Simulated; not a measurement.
# CuCd2P2F8, r2SCAN: a self-consistent calculation at fixed positions

Program: an electronic-structure code (development build), plane waves with its own PAW datasets. The cell is a known structure type with other elements put in, then strained and with its atoms displaced. It was generated, and needn't be a real material.

## Input

Lengths are in Å, energies in eV and positions fractional. Keys for the starting density, mixing and convergence are left out.

```yaml
crystal:
  lattice:
    - [5.12846, 0.017808, -0.003713]
    - [2.066753, 5.618639, 0.002606]
    - [0.461479, 1.91612, 6.92933]
  atoms:
    - { symbol: Cu, position: [0.997031, 0.995214, 0.007666] }
    - { symbol: Cd, position: [0.295548, 0.287182, 0.303291] }
    - { symbol: Cd, position: [0.710518, 0.719334, 0.695625] }
    - { symbol: P, position: [0.391201, 0.324456, 0.781344] }
    - { symbol: P, position: [0.624703, 0.674755, 0.207081] }
    - { symbol: F, position: [0.813902, 0.387433, 0.316522] }
    - { symbol: F, position: [0.210464, 0.598119, 0.681358] }
    - { symbol: F, position: [0.321959, 0.69392, 0.156594] }
    - { symbol: F, position: [0.677934, 0.320604, 0.834037] }
    - { symbol: F, position: [0.228295, 0.230884, 0.996727] }
    - { symbol: F, position: [0.748631, 0.795408, 0.001373] }
    - { symbol: F, position: [0.37287, 0.129174, 0.636242] }
    - { symbol: F, position: [0.615619, 0.843046, 0.352474] }
kpoints:
  mp_grid: { grid: [4, 4, 3], shift: [0.0, 0.0, 0.5] }
magnetization:
  spin_polarized: false
scf:
  occupations: { method: fermi_dirac }
  lower_state_search: "off"
hamiltonian:
  pseudopotentials: { kind: paw }
  xc: r2scan
basis:
  ecutwfc: 500
```

## Result

- Free energy: -31151.1507 eV per cell, -2396.2424 eV per atom (its zero depends on the PAW datasets)
- Energy extrapolated to zero smearing: -31151.1060 eV per cell
- Valence electrons: 125
- k-points at the start of the run: 26
- Spin: not polarised

Electrons near each atom are the smooth valence density's integral over a sphere (radii in Å: Cu 1.40, Cd 1.40, P 1.39, F 0.96). The spheres may overlap, only waves up to 11 Å⁻¹ are summed, and the values aren't ionic charges.

| Atom | Electrons |
|---|---|
| Cu 1 | 18.37 |
| Cd 2 | 18.71 |
| Cd 3 | 18.76 |
| P 4 | 8.02 |
| P 5 | 8.33 |
| F 6 | 6.81 |
| F 7 | 6.86 |
| F 8 | 6.88 |
| F 9 | 6.91 |
| F 10 | 6.78 |
| F 11 | 6.84 |
| F 12 | 6.77 |
| F 13 | 6.82 |

Long-wave Fourier components of the smooth valence density, as its integral over the cell times exp(-iG·r), in electrons:

| h k l | d, Å | Re | Im |
|---|---|---|---|
| 0 0 1 | 6.928 | 13.9 | -0.83 |
| 0 1 0 | 5.408 | 2.38 | 0.77 |
| 0 1 1 | 4.952 | 2.51 | 0.32 |
| 1 0 0 | 4.804 | -6.27 | 0.13 |
| 1 1 0 | 4.429 | -21.8 | -0.04 |
| 1 1 1 | 4.096 | 22.7 | 0.32 |
| 1 0 -1 | 4.012 | 37.5 | 1.62 |
| 1 0 1 | 3.887 | 2.48 | -0.24 |
| 0 1 -1 | 3.799 | 31.1 | 1.00 |
| 0 0 2 | 3.464 | -14.8 | -2.45 |
| 1 1 -1 | 3.450 | 26.6 | 1.63 |
| 0 1 2 | 3.352 | 55.6 | -2.05 |
| 1 -1 0 | 3.100 | 40.9 | 1.86 |
| 1 -1 -1 | 3.034 | 6.62 | 1.62 |

This state isn't known to be the ground state.
